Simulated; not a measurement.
# Nb2PS2, a composed functional: a self-consistent calculation at fixed positions

Program: an electronic-structure code (development build), plane waves with its own PAW datasets. The cell is a crystal's, with a point defect. It was generated, and needn't be a real material.

## Input

Lengths are in Å, energies in eV and positions fractional. Keys for the starting density, mixing and convergence are left out.

```yaml
crystal:
  lattice:
    - [0.014078, 0.124667, 4.56867]
    - [3.359461, 0.036527, 0.010243]
    - [1.735801, 5.715871, -2.122489]
  atoms:
    - { symbol: Nb, position: [0.614124, 0.90064, 0.220357] }
    - { symbol: Nb, position: [0.379085, 0.105651, 0.760099] }
    - { symbol: P, position: [0.780036, 0.473078, 0.010494] }
    - { symbol: S, position: [0.22323, 0.794915, 0.422363] }
    - { symbol: S, position: [0.782104, 0.211212, 0.56748] }
kpoints:
  mp_grid: { grid: [4, 6, 3], shift: [0.5, 0.0, 0.5] }
magnetization:
  spin_polarized: false
scf:
  occupations: { method: fermi_dirac }
  lower_state_search: "off"
hamiltonian:
  pseudopotentials: { kind: paw }
  xc: { exchange: slater, correlation: pbe }
basis:
  ecutwfc: 420
```

## Result

- Free energy: -11213.8605 eV per cell, -2242.7721 eV per atom (its zero depends on the PAW datasets)
- Energy extrapolated to zero smearing: -11213.8143 eV per cell
- Valence electrons: 43
- k-points at the start of the run: 36
- Spin: not polarised

Electrons near each atom are the smooth valence density's integral over a sphere (radii in Å: Nb 1.40, P 1.39, S 1.32). The spheres may overlap, only waves up to 11 Å⁻¹ are summed, and the values aren't ionic charges.

| Atom | Electrons |
|---|---|
| Nb 1 | 11.64 |
| Nb 2 | 11.45 |
| P 3 | 4.79 |
| S 4 | 5.41 |
| S 5 | 5.39 |

Long-wave Fourier components of the smooth valence density, as its integral over the cell times exp(-iG·r), in electrons:

| h k l | d, Å | Re | Im |
|---|---|---|---|
| 0 0 1 | 5.753 | -2.09 | -0.38 |
| 1 0 0 | 4.323 | -11.6 | 2.74 |
| 1 0 -1 | 4.165 | -11.3 | 3.39 |
| 0 1 1 | 3.243 | 9.22 | 0.20 |
| 0 1 0 | 3.206 | 11.1 | -0.60 |
| 1 0 1 | 3.018 | 5.01 | 2.32 |
| 0 0 2 | 2.876 | -7.65 | -1.59 |
| 1 0 -2 | 2.860 | 3.81 | 1.03 |
| 1 1 0 | 2.712 | -7.76 | -1.44 |
| 1 -1 -1 | 2.698 | -8.15 | -1.12 |
| 0 1 2 | 2.554 | -10.2 | -0.87 |
| 1 1 1 | 2.501 | -3.62 | -1.00 |
| 0 1 -1 | 2.500 | -8.53 | 0.30 |
| 1 -1 0 | 2.457 | -5.30 | -0.95 |

This state isn't known to be the ground state.
